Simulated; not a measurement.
# LaSnAg, PBE: a self-consistent calculation at fixed positions

Program: an electronic-structure code (development build), plane waves with its own PAW datasets. The cell is a known structure type with other elements put in, then strained and with its atoms displaced. It was generated, and needn't be a real material.

## Input

Lengths are in Å, energies in eV and positions fractional. Keys for the starting density, mixing and convergence are left out.

```yaml
crystal:
  lattice:
    - [0.04061, 3.469215, 3.432227]
    - [3.509743, -0.034939, 3.507775]
    - [3.464739, 3.499759, 0.010065]
  atoms:
    - { symbol: La, position: [0.047276, 0.962347, 0.015524] }
    - { symbol: Sn, position: [0.238222, 0.22595, 0.267685] }
    - { symbol: Ag, position: [0.540269, 0.516555, 0.443847] }
kpoints:
  mp_grid: { grid: [5, 5, 5], shift: [0.5, 0.0, 0.5] }
magnetization:
  spin_polarized: false
scf:
  occupations: { method: fermi_dirac, width: 0.0341 }
  lower_state_search: "off"
hamiltonian:
  pseudopotentials: { kind: paw }
  xc: pbe
basis:
  ecutwfc: 420
```

## Result

- Free energy: -19865.6854 eV per cell, -6621.8951 eV per atom (its zero depends on the PAW datasets)
- Energy extrapolated to zero smearing: -19865.6854 eV per cell
- Valence electrons: 44
- k-points at the start of the run: 63
- Spin: not polarised

Electrons near each atom are the smooth valence density's integral over a sphere (radii in Å: La 1.40, Sn 1.40, Ag 1.40). The spheres may overlap, only waves up to 11 Å⁻¹ are summed, and the values aren't ionic charges.

| Atom | Electrons |
|---|---|
| La 1 | 8.29 |
| Sn 2 | 12.52 |
| Ag 3 | 18.05 |

Long-wave Fourier components of the smooth valence density, as the integral over the cell of the density times exp(-iG·r), in electrons:

| h k l | d, Å | Re | Im |
|---|---|---|---|
| 0 1 0 | 4.076 | -7.60 | -7.13 |
| 1 1 1 | 4.022 | -10.3 | 9.19 |
| 0 0 1 | 4.005 | -9.24 | -15.8 |
| 1 0 0 | 3.959 | -8.04 | -8.04 |
| 1 0 1 | 3.502 | 9.25 | -0.18 |
| 0 1 1 | 3.466 | 9.17 | 3.72 |
| 1 1 0 | 3.464 | 8.97 | -7.18 |
| 0 1 -1 | 2.486 | 18.7 | -2.11 |
| 1 2 1 | 2.481 | 19.8 | 0.81 |
| 1 -1 0 | 2.465 | 19.5 | -3.49 |
| 1 1 2 | 2.462 | 19.2 | 3.00 |
| 2 1 1 | 2.440 | 19.0 | -2.61 |
| 1 0 -1 | 2.420 | 17.6 | -5.29 |
| 1 -1 1 | 2.124 | -8.37 | -8.35 |

This state isn't known to be the ground state.
